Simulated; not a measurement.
# Rh2Cr4Te8, r2SCAN: a self-consistent calculation at fixed positions

Program: an electronic-structure code (development build), plane waves with its own PAW datasets. The cell is a known structure type with other elements put in, then strained and with its atoms displaced. It was generated, and needn't be a real material.

## Input

Lengths are in Å, energies in eV and positions fractional. Keys for the starting density, mixing and convergence are left out.

```yaml
crystal:
  lattice:
    - [0.008812, 5.414077, 5.431707]
    - [5.428819, -0.006865, 5.447384]
    - [5.42064, 5.421574, 0.001314]
  atoms:
    - { symbol: Rh, position: [0.141212, 0.128751, 0.123659] }
    - { symbol: Rh, position: [0.871503, 0.867448, 0.879802] }
    - { symbol: Cr, position: [0.486004, 0.486867, 0.529921] }
    - { symbol: Cr, position: [0.01228, 0.527919, 0.475737] }
    - { symbol: Cr, position: [0.511174, 0.506987, 0.970653] }
    - { symbol: Cr, position: [0.524325, 0.997798, 0.484914] }
    - { symbol: Te, position: [0.271823, 0.238271, 0.256631] }
    - { symbol: Te, position: [0.29601, 0.740193, 0.737888] }
    - { symbol: Te, position: [0.25141, 0.257493, 0.721931] }
    - { symbol: Te, position: [0.746822, 0.275136, 0.772201] }
    - { symbol: Te, position: [0.712846, 0.280195, 0.252271] }
    - { symbol: Te, position: [0.731315, 0.743162, 0.729154] }
    - { symbol: Te, position: [0.274042, 0.673756, 0.283713] }
    - { symbol: Te, position: [0.720727, 0.74476, 0.286802] }
kpoints:
  mp_grid: { grid: [3, 3, 3], shift: [0.5, 0.5, 0.0] }
magnetization:
  spin_polarized: false
scf:
  occupations: { method: fermi_dirac }
  lower_state_search: "off"
hamiltonian:
  pseudopotentials: { kind: paw }
  xc: r2scan
basis:
  ecutwfc: 500
```

## Result

- Free energy: -82314.9933 eV per cell, -5879.6424 eV per atom (its zero depends on the PAW datasets)
- Energy extrapolated to zero smearing: -82314.6515 eV per cell
- Valence electrons: 218
- k-points at the start of the run: 14
- Spin: not polarised

Electrons near each atom are the smooth valence density's integral over a sphere (radii in Å: Rh 1.40, Cr 1.40, Te 1.40). The spheres may overlap, only waves up to 11 Å⁻¹ are summed, and the values aren't ionic charges.

| Atom | Electrons |
|---|---|
| Rh 1 | 16.41 |
| Rh 2 | 16.31 |
| Cr 3 | 13.60 |
| Cr 4 | 13.71 |
| Cr 5 | 13.88 |
| Cr 6 | 13.71 |
| Te 7 | 14.33 |
| Te 8 | 14.34 |
| Te 9 | 14.29 |
| Te 10 | 14.30 |
| Te 11 | 14.24 |
| Te 12 | 14.38 |
| Te 13 | 14.41 |
| Te 14 | 14.31 |

Long-wave Fourier components of the smooth valence density, as its integral over the cell times exp(-iG·r), in electrons:

| h k l | d, Å | Re | Im |
|---|---|---|---|
| 0 1 0 | 6.278 | -17.0 | 0.99 |
| 1 1 1 | 6.268 | 17.2 | 0.21 |
| 0 0 1 | 6.266 | -13.3 | 1.49 |
| 1 0 0 | 6.254 | -20.6 | 0.07 |
| 1 1 0 | 5.439 | -3.27 | 2.15 |
| 1 0 1 | 5.421 | -0.46 | 2.86 |
| 0 1 1 | 5.420 | -1.20 | -7.73 |
| 1 2 1 | 3.845 | -28.2 | 10.5 |
| 0 1 -1 | 3.845 | 27.6 | -5.95 |
| 2 1 1 | 3.834 | -27.1 | 2.99 |
| 1 1 2 | 3.833 | -26.7 | 10.6 |
| 1 0 -1 | 3.833 | 27.1 | 4.84 |
| 1 -1 0 | 3.833 | 29.1 | 3.73 |
| 1 2 0 | 3.283 | -43.2 | -5.69 |

This state isn't known to be the ground state.
